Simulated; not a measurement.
# Cu4Ag4S4, BLYP: a self-consistent calculation at fixed positions

Program: an electronic-structure code (development build), plane waves with its own PAW datasets. The cell matches entry 9011277 of the Crystallography Open Database, at 1.007 times its volume per atom.

## Input

Lengths are in Å, energies in eV and positions fractional. Keys for the starting density, mixing and convergence are left out.

```yaml
crystal:
  lattice:
    - [4.05213414, 0.0, 0.0]
    - [0.0, 6.60572732, 0.0]
    - [0.0, 0.0, 7.93258552]
  atoms:
    - { symbol: Cu, position: [0.0, 0.569, 0.72] }
    - { symbol: Cu, position: [0.0, 0.431, 0.22] }
    - { symbol: Cu, position: [0.5, 0.075, 0.738] }
    - { symbol: Cu, position: [0.5, 0.925, 0.238] }
    - { symbol: Ag, position: [0.0, 0.944, 0.5] }
    - { symbol: Ag, position: [0.0, 0.056, 0.0] }
    - { symbol: Ag, position: [0.5, 0.427, 0.9636] }
    - { symbol: Ag, position: [0.5, 0.573, 0.4636] }
    - { symbol: S, position: [0.0, 0.202, 0.712] }
    - { symbol: S, position: [0.0, 0.798, 0.212] }
    - { symbol: S, position: [0.5, 0.722, 0.768] }
    - { symbol: S, position: [0.5, 0.278, 0.268] }
kpoints:
  mp_grid: { grid: [5, 3, 3], shift: [0.5, 0.5, 0.5] }
magnetization:
  spin_polarized: false
scf:
  occupations: { method: gaussian, width: 0.2743 }
hamiltonian:
  pseudopotentials: { kind: paw }
  xc: blyp
basis:
  ecutwfc: 420
```

## Result

- Free energy: -60587.2662 eV per cell, -5048.9389 eV per atom (its zero depends on the PAW datasets)
- Energy extrapolated to zero smearing: -60587.2658 eV per cell
- Valence electrons: 176
- k-points at the start of the run: 12
- Spin: not polarised

Electrons near each atom are the smooth valence density's integral over a sphere (radii in Å: Cu 1.40, Ag 1.40, S 1.32). The spheres may overlap, only waves up to 11 Å⁻¹ are summed, and the values aren't ionic charges.

| Atom | Electrons |
|---|---|
| Cu 1 | 18.59 |
| Cu 2 | 18.59 |
| Cu 3 | 18.81 |
| Cu 4 | 18.81 |
| Ag 5 | 18.05 |
| Ag 6 | 18.05 |
| Ag 7 | 17.97 |
| Ag 8 | 17.97 |
| S 9 | 5.59 |
| S 10 | 5.59 |
| S 11 | 5.44 |
| S 12 | 5.44 |

Long-wave Fourier components of the smooth valence density, as the integral over the cell of the density times exp(-iG·r), in electrons:

| h k l | d, Å | Re | Im |
|---|---|---|---|
| 0 1 0 | 6.606 | 2.07 | 0.00 |
| 0 1 1 | 5.076 | 4.13 | -23.6 |
| 0 1 -1 | 5.076 | -4.13 | -23.6 |
| 0 0 2 | 3.966 | -19.6 | -5.40 |
| 1 1 0 | 3.454 | -1.67 | 0.00 |
| 1 -1 0 | 3.454 | -1.67 | 0.00 |
| 0 1 2 | 3.400 | 1.94 | -5.75 |
| 0 1 -2 | 3.400 | 1.94 | 5.75 |
| 0 2 0 | 3.303 | 63.5 | 0.00 |
| 1 1 1 | 3.167 | -17.6 | -0.43 |
| 1 1 -1 | 3.167 | 17.6 | -0.43 |
| 1 -1 1 | 3.167 | 17.6 | 0.43 |
| 1 -1 -1 | 3.167 | -17.6 | 0.43 |
| 0 2 1 | 3.049 | 45.9 | 9.71 |

This state isn't known to be the ground state.
